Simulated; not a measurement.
# Ge4Ca8, r2SCAN: a self-consistent calculation at fixed positions

Program: an electronic-structure code (development build), plane waves with its own PAW datasets. The cell is strained, with displaced atoms. It was generated, and needn't be a real material.

## Input

Lengths are in Å, energies in eV and positions fractional. Keys for the starting density, mixing and convergence are left out.

```yaml
crystal:
  lattice:
    - [8.348898, 4.744001, 0.092096]
    - [-2.748626, 4.684522, 0.14463]
    - [-0.034204, 0.197719, 7.022959]
  atoms:
    - { symbol: Ge, position: [0.169522, 0.422636, 0.296361] }
    - { symbol: Ge, position: [0.673263, 0.999777, 0.222497] }
    - { symbol: Ge, position: [0.362356, 0.976248, 0.808994] }
    - { symbol: Ge, position: [0.822477, 0.581409, 0.788768] }
    - { symbol: Ca, position: [0.005907, 0.038714, 0.030021] }
    - { symbol: Ca, position: [0.533913, 0.529072, 0.023731] }
    - { symbol: Ca, position: [0.03472, 0.986814, 0.565612] }
    - { symbol: Ca, position: [0.511337, 0.464015, 0.545496] }
    - { symbol: Ca, position: [0.182608, 0.493581, 0.838596] }
    - { symbol: Ca, position: [0.707583, 0.000213, 0.855586] }
    - { symbol: Ca, position: [0.373385, 0.067381, 0.257895] }
    - { symbol: Ca, position: [0.820132, 0.565886, 0.262585] }
kpoints:
  mp_grid: { grid: [2, 4, 3], shift: [0.5, 0.5, 0.5] }
magnetization:
  spin_polarized: false
scf:
  occupations: { method: fermi_dirac }
  lower_state_search: "off"
hamiltonian:
  pseudopotentials: { kind: paw }
  xc: r2scan
basis:
  ecutwfc: 500
```

## Result

- Free energy: -31789.0887 eV per cell, -2649.0907 eV per atom (its zero depends on the PAW datasets)
- Energy extrapolated to zero smearing: -31789.0618 eV per cell
- Valence electrons: 136
- k-points at the start of the run: 12
- Spin: not polarised

Electrons near each atom are the smooth valence density's integral over a sphere (radii in Å: Ge 1.40, Ca 1.40). The spheres may overlap, only waves up to 11 Å⁻¹ are summed, and the values aren't ionic charges.

| Atom | Electrons |
|---|---|
| Ge 1 | 12.77 |
| Ge 2 | 12.98 |
| Ge 3 | 12.75 |
| Ge 4 | 12.87 |
| Ca 5 | 8.39 |
| Ca 6 | 8.44 |
| Ca 7 | 8.34 |
| Ca 8 | 8.33 |
| Ca 9 | 8.37 |
| Ca 10 | 8.64 |
| Ca 11 | 8.43 |
| Ca 12 | 8.40 |

Long-wave Fourier components of the smooth valence density, as the integral over the cell of the density times exp(-iG·r), in electrons:

| h k l | d, Å | Re | Im |
|---|---|---|---|
| 1 0 0 | 9.600 | -3.71 | 4.52 |
| 0 0 1 | 7.014 | 16.1 | -0.69 |
| 1 0 1 | 5.718 | -2.61 | 9.05 |
| 1 0 -1 | 5.611 | -4.05 | 5.85 |
| 0 1 0 | 5.425 | 3.04 | 0.18 |
| 2 0 0 | 4.800 | -10.6 | -2.74 |
| 1 -1 0 | 4.753 | 7.31 | -0.55 |
| 1 1 0 | 4.694 | -21.1 | 1.71 |
| 0 1 1 | 4.407 | -4.63 | 3.47 |
| 0 1 -1 | 4.184 | 19.3 | 4.37 |
| 1 1 1 | 4.006 | 8.49 | 7.65 |
| 1 -1 -1 | 4.004 | -21.4 | 7.10 |
| 2 0 1 | 3.999 | -24.1 | 3.89 |
| 2 0 -1 | 3.925 | 10.7 | 0.18 |

This state isn't known to be the ground state.
